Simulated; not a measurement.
# Na6F5Pb, a composed functional: a self-consistent calculation at fixed positions

Program: an electronic-structure code (development build), plane waves with its own PAW datasets. The cell is a known structure type with other elements put in, at an estimated volume. It was generated, and needn't be a real material.

## Input

Lengths are in Å, energies in eV and positions fractional. Keys for the starting density, mixing and convergence are left out.

```yaml
crystal:
  lattice:
    - [0.0, 0.0, 5.763012]
    - [4.005007, -4.005007, 2.881506]
    - [4.005007, 4.005007, -2.881506]
  atoms:
    - { symbol: Na, position: [0.283, 0.0, 0.586] }
    - { symbol: Na, position: [0.283, 0.414, 0.0] }
    - { symbol: Na, position: [0.697, 0.0, 0.414] }
    - { symbol: Na, position: [0.697, 0.586, 0.0] }
    - { symbol: F, position: [0.0, 0.272, 0.272] }
    - { symbol: F, position: [0.272, 0.728, 0.272] }
    - { symbol: F, position: [0.0, 0.728, 0.728] }
    - { symbol: F, position: [0.728, 0.272, 0.728] }
    - { symbol: F, position: [0.45, 0.0, 0.0] }
    - { symbol: Na, position: [0.75, 0.5, 0.5] }
    - { symbol: Na, position: [0.25, 0.5, 0.5] }
    - { symbol: Pb, position: [0.06, 0.0, 0.0] }
kpoints:
  mp_grid: { grid: [4, 3, 3], shift: [0.0, 0.5, 0.5] }
magnetization:
  spin_polarized: false
scf:
  occupations: { method: fermi_dirac }
  lower_state_search: "off"
hamiltonian:
  pseudopotentials: { kind: paw }
  xc: { exchange: b88, correlation: lyp }
basis:
  ecutwfc: 420
```

## Result

- Free energy: -24929.7924 eV per cell, -2077.4827 eV per atom (its zero depends on the PAW datasets)
- Energy extrapolated to zero smearing: -24929.7393 eV per cell
- Valence electrons: 103
- k-points at the start of the run: 14
- Spin: not polarised

Electrons near each atom are the smooth valence density's integral over a sphere (radii in Å: Na 1.40, F 0.96, Pb 1.40). The spheres may overlap, only waves up to 11 Å⁻¹ are summed, and the values aren't ionic charges.

| Atom | Electrons |
|---|---|
| Na 1 | 8.39 |
| Na 2 | 8.39 |
| Na 3 | 8.39 |
| Na 4 | 8.39 |
| F 5 | 6.74 |
| F 6 | 6.74 |
| F 7 | 6.74 |
| F 8 | 6.74 |
| F 9 | 6.72 |
| Na 10 | 8.46 |
| Na 11 | 8.46 |
| Pb 12 | 12.19 |

Long-wave Fourier components of the smooth valence density, as its integral over the cell times exp(-iG·r), in electrons:

| h k l | d, Å | Re | Im |
|---|---|---|---|
| 0 0 1 | 5.664 | 0.61 | 0.00 |
| 0 1 0 | 5.664 | 0.61 | 0.00 |
| 1 0 0 | 4.678 | 6.42 | -6.27 |
| 1 0 -1 | 4.678 | 6.43 | -6.27 |
| 1 1 0 | 4.678 | 6.43 | -6.27 |
| 1 1 -1 | 4.678 | 6.45 | -6.28 |
| 0 1 1 | 4.005 | 5.74 | 0.00 |
| 0 1 -1 | 4.005 | 5.74 | 0.00 |
| 1 0 1 | 3.042 | -4.37 | -4.11 |
| 1 0 -2 | 3.042 | -4.36 | -4.11 |
| 1 1 1 | 3.042 | -4.37 | -4.11 |
| 1 1 -2 | 3.042 | -4.36 | -4.11 |
| 1 2 0 | 3.042 | -4.36 | -4.11 |
| 1 2 -1 | 3.042 | -4.36 | -4.11 |

This state isn't known to be the ground state.
